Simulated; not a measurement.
# Os, PBEsol: a self-consistent calculation at fixed positions

Program: an electronic-structure code (development build), plane waves with its own PAW datasets. The cell is a known structure type with other elements put in, at an estimated volume. It was generated, and needn't be a real material.

## Input

Lengths are in Å, energies in eV and positions fractional. Keys for the starting density, mixing and convergence are left out.

```yaml
crystal:
  lattice:
    - [0.0, 1.905568, 1.905568]
    - [1.905568, 0.0, 1.905568]
    - [1.905568, 1.905568, 0.0]
  atoms:
    - { symbol: Os, position: [0.0, 0.0, 0.0] }
kpoints:
  mp_grid: { grid: [8, 8, 8], shift: [0.0, 0.0, 0.0] }
magnetization:
  spin_polarized: false
scf:
  occupations: { method: fermi_dirac }
  lower_state_search: "off"
hamiltonian:
  pseudopotentials: { kind: paw }
  xc: pbesol
basis:
  ecutwfc: 420
```

## Result

- Free energy: -11250.9471 eV per cell, -11250.9471 eV per atom (its zero depends on the PAW datasets)
- Energy extrapolated to zero smearing: -11250.9316 eV per cell
- Valence electrons: 16
- k-points at the start of the run: 29
- Spin: not polarised

Electrons near each atom are the smooth valence density's integral over a sphere (radii in Å: Os 1.40). The spheres may overlap, only waves up to 11 Å⁻¹ are summed, and the values aren't ionic charges.

| Atom | Electrons |
|---|---|
| Os 1 | 15.24 |

Long-wave Fourier components of the smooth valence density, as its integral over the cell times exp(-iG·r), in electrons:

| h k l | d, Å | Re | Im |
|---|---|---|---|
| 1 1 1 | 2.200 | 5.98 | 0.00 |
| 0 0 1 | 2.200 | 5.98 | 0.00 |
| 0 1 0 | 2.200 | 5.98 | 0.00 |
| 1 0 0 | 2.200 | 5.98 | 0.00 |
| 0 1 1 | 1.906 | 4.59 | 0.00 |
| 1 0 1 | 1.906 | 4.59 | 0.00 |
| 1 1 0 | 1.906 | 4.59 | 0.00 |
| 1 2 1 | 1.347 | 1.82 | 0.00 |
| 2 1 1 | 1.347 | 1.82 | 0.00 |
| 0 1 -1 | 1.347 | 1.82 | 0.00 |
| 1 0 -1 | 1.347 | 1.82 | 0.00 |
| 1 1 2 | 1.347 | 1.82 | 0.00 |
| 1 -1 0 | 1.347 | 1.82 | 0.00 |
| 0 1 2 | 1.149 | 0.85 | 0.00 |

This state isn't known to be the ground state.
